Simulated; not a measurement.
# Cl2H2Ca2, a composed functional: a self-consistent calculation at fixed positions

Program: an electronic-structure code (development build), plane waves with its own PAW datasets. The cell matches entry 1534948 of the Crystallography Open Database, at 0.974 times its volume per atom.

## Input

Lengths are in Å, energies in eV and positions fractional. Keys for the starting density, mixing and convergence are left out.

```yaml
crystal:
  lattice:
    - [3.810973, 0.0, 0.0]
    - [0.0, 3.810973, 0.0]
    - [0.0, 0.0, 6.778257]
  atoms:
    - { symbol: Cl, position: [0.25, 0.25, 0.6495] }
    - { symbol: Cl, position: [0.75, 0.75, 0.3505] }
    - { symbol: H, position: [0.75, 0.25, 0.0] }
    - { symbol: H, position: [0.25, 0.75, 0.0] }
    - { symbol: Ca, position: [0.25, 0.25, 0.1949] }
    - { symbol: Ca, position: [0.75, 0.75, 0.8051] }
kpoints:
  mp_grid: { grid: [3, 3, 2], shift: [0, 0, 0] }
magnetization:
  spin_polarized: false
scf:
  occupations: { method: fermi_dirac, width: 0.0247 }
hamiltonian:
  pseudopotentials: { kind: paw }
  xc:
    exchange: pbe
    correlation: pbe
    exx: { coeff: 0.195, omega: 0.277 }
basis:
  ecutwfc: 420
```

## Result

The hybrid ran on the mesh above. Its free energy and density were then corrected to a 5×5×3 mesh, by adding the change that a PBE run showed between the two meshes.

- Free energy: -5836.0210 eV per cell, -972.6702 eV per atom (its zero depends on the PAW datasets)
- Valence electrons: 36
- k-points at the start of the run: 6
- Spin: not polarised

Electrons near each atom are the smooth valence density's integral over a sphere (radii in Å: Cl 1.28, H 0.66, Ca 1.40). The spheres may overlap, only waves up to 11 Å⁻¹ are summed, and the values aren't ionic charges.

| Atom | Electrons |
|---|---|
| Cl 1 | 6.29 |
| Cl 2 | 6.29 |
| H 3 | 0.68 |
| H 4 | 0.68 |
| Ca 5 | 8.39 |
| Ca 6 | 8.39 |

Long-wave Fourier components of the smooth valence density, as its integral over the cell times exp(-iG·r), in electrons:

| h k l | d, Å | Re | Im |
|---|---|---|---|
| 0 0 1 | 6.778 | 0.58 | 0.00 |
| 0 0 2 | 3.389 | -10.2 | 0.00 |
| 0 1 1 | 3.322 | -4.83 | 0.00 |
| 0 1 -1 | 3.322 | 4.83 | 0.00 |
| 1 0 1 | 3.322 | -4.83 | 0.00 |
| 1 0 -1 | 3.322 | 4.83 | 0.00 |
| 1 1 0 | 2.695 | -14.7 | 0.00 |
| 1 -1 0 | 2.695 | 14.7 | 0.00 |
| 0 1 2 | 2.533 | -11.2 | 0.00 |
| 0 1 -2 | 2.533 | 11.2 | 0.00 |
| 1 0 2 | 2.533 | -11.2 | 0.00 |
| 1 0 -2 | 2.533 | 11.2 | 0.00 |
| 1 1 1 | 2.504 | 1.23 | 0.00 |
| 1 1 -1 | 2.504 | 1.23 | 0.00 |

This state isn't known to be the ground state.
